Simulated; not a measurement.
# B3In3Tm3, PBE: a self-consistent calculation at fixed positions

Program: an electronic-structure code (development build), plane waves with its own PAW datasets. The cell is a known structure type with other elements put in, then strained and with its atoms displaced. It was generated, and needn't be a real material.

## Input

Lengths are in Å, energies in eV and positions fractional. Keys for the starting density, mixing and convergence are left out.

```yaml
crystal:
  lattice:
    - [3.83957, 6.306496, -0.071088]
    - [-3.696715, 6.224019, -0.090836]
    - [0.010056, -0.047605, 3.693273]
  atoms:
    - { symbol: B, position: [0.000323, 0.990295, 0.50229] }
    - { symbol: In, position: [0.739299, 0.253017, 0.006989] }
    - { symbol: In, position: [0.25592, 0.007413, 0.010058] }
    - { symbol: In, position: [0.989505, 0.74528, 0.010511] }
    - { symbol: Tm, position: [0.400383, 0.599783, 0.508139] }
    - { symbol: Tm, position: [0.60782, 0.99381, 0.491221] }
    - { symbol: Tm, position: [0.000318, 0.404906, 0.510711] }
    - { symbol: B, position: [0.329095, 0.341228, 0.005411] }
    - { symbol: B, position: [0.677908, 0.653081, 0.997723] }
kpoints:
  mp_grid: { grid: [3, 3, 5], shift: [0.0, 0.5, 0.0] }
magnetization:
  spin_polarized: false
scf:
  occupations: { method: fermi_dirac }
  lower_state_search: "off"
hamiltonian:
  pseudopotentials: { kind: paw }
  xc: pbe
basis:
  ecutwfc: 420
```

## Result

- Free energy: -55993.8440 eV per cell, -6221.5382 eV per atom (its zero depends on the PAW datasets)
- Energy extrapolated to zero smearing: -55993.3103 eV per cell
- Valence electrons: 117
- k-points at the start of the run: 23
- Spin: not polarised

Electrons near each atom are the smooth valence density's integral over a sphere (radii in Å: B 1.15, In 1.40, Tm 1.40). The spheres may overlap, only waves up to 11 Å⁻¹ are summed, and the values aren't ionic charges.

| Atom | Electrons |
|---|---|
| B 1 | 2.42 |
| In 2 | 11.58 |
| In 3 | 11.56 |
| In 4 | 11.61 |
| Tm 5 | 20.89 |
| Tm 6 | 20.92 |
| Tm 7 | 20.91 |
| B 8 | 2.34 |
| B 9 | 2.35 |

Long-wave Fourier components of the smooth valence density, as its integral over the cell times exp(-iG·r), in electrons:

| h k l | d, Å | Re | Im |
|---|---|---|---|
| 1 0 0 | 6.521 | -1.94 | 1.60 |
| 0 1 0 | 6.393 | -2.82 | 0.87 |
| 1 1 0 | 6.263 | -3.78 | 1.39 |
| 1 -1 0 | 3.767 | -25.3 | 19.4 |
| 0 0 1 | 3.692 | -24.2 | -0.44 |
| 2 1 0 | 3.687 | -30.0 | -18.4 |
| 1 2 0 | 3.618 | -26.1 | 17.9 |
| 2 0 0 | 3.261 | 16.8 | 0.15 |
| 1 0 -1 | 3.225 | 13.1 | -0.78 |
| 0 1 -1 | 3.223 | 14.6 | 1.42 |
| 1 1 -1 | 3.217 | 12.7 | -0.71 |
| 1 0 1 | 3.201 | 14.8 | 0.59 |
| 0 2 0 | 3.197 | 19.7 | 0.18 |
| 0 1 1 | 3.173 | 15.0 | -4.45 |

This state isn't known to be the ground state.
